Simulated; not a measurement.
# Au2ErSi2, PBE: a self-consistent calculation at fixed positions

Program: an electronic-structure code (development build), plane waves with its own PAW datasets. The cell is a slab in vacuum. It was generated, and needn't be a real material.

## Input

Lengths are in Å, energies in eV and positions fractional. Keys for the starting density, mixing and convergence are left out.

```yaml
crystal:
  lattice:
    - [6.07447, 0.0, 0.0]
    - [2.985502, 5.054276, 0.0]
    - [0.0, 0.0, 14.496608]
  atoms:
    - { symbol: Au, position: [0.909745, 0.572901, 0.170009] }
    - { symbol: Au, position: [0.397968, 0.073488, 0.152569] }
    - { symbol: Er, position: [0.909856, 0.090643, 0.036325] }
    - { symbol: Si, position: [0.507859, 0.708031, 0.055281] }
    - { symbol: Si, position: [0.326201, 0.466434, 0.059157] }
kpoints:
  mp_grid: { grid: [4, 4, 1], shift: [0.0, 0.5, 0.0] }
magnetization:
  spin_polarized: false
scf:
  occupations: { method: fermi_dirac }
  lower_state_search: "off"
hamiltonian:
  pseudopotentials: { kind: paw }
  xc: pbe
basis:
  ecutwfc: 420
```

## Result

- Free energy: -39654.7517 eV per cell, -7930.9503 eV per atom (its zero depends on the PAW datasets)
- Energy extrapolated to zero smearing: -39654.4500 eV per cell
- Valence electrons: 68
- k-points at the start of the run: 8
- Spin: not polarised

Electrons near each atom are the smooth valence density's integral over a sphere (radii in Å: Au 1.40, Er 1.40, Si 1.40). The spheres may overlap, only waves up to 11 Å⁻¹ are summed, and the values aren't ionic charges.

| Atom | Electrons |
|---|---|
| Au 1 | 17.70 |
| Au 2 | 17.85 |
| Er 3 | 19.87 |
| Si 4 | 3.42 |
| Si 5 | 3.29 |

Long-wave Fourier components of the smooth valence density, as the integral over the cell of the density times exp(-iG·r), in electrons:

| h k l | d, Å | Re | Im |
|---|---|---|---|
| 0 0 1 | 14.497 | 47.6 | -39.1 |
| 0 0 2 | 7.248 | 7.64 | -44.1 |
| 1 0 0 | 5.230 | 12.3 | 6.63 |
| 1 1 0 | 5.183 | -11.9 | -4.70 |
| 0 1 0 | 5.054 | 12.0 | -7.87 |
| 1 0 1 | 4.920 | 11.7 | 2.55 |
| 1 0 -1 | 4.920 | 9.34 | 9.72 |
| 1 1 1 | 4.880 | -1.32 | 19.0 |
| 1 1 -1 | 4.880 | 6.21 | -24.1 |
| 0 0 3 | 4.832 | -14.1 | -19.1 |
| 0 1 1 | 4.772 | 11.8 | -9.85 |
| 0 1 -1 | 4.772 | 14.3 | -6.75 |
| 1 0 2 | 4.241 | 9.40 | 1.78 |
| 1 0 -2 | 4.241 | 6.66 | 9.67 |

This state isn't known to be the ground state. Spin polarisation was switched off, and a magnetic state may lie much lower.
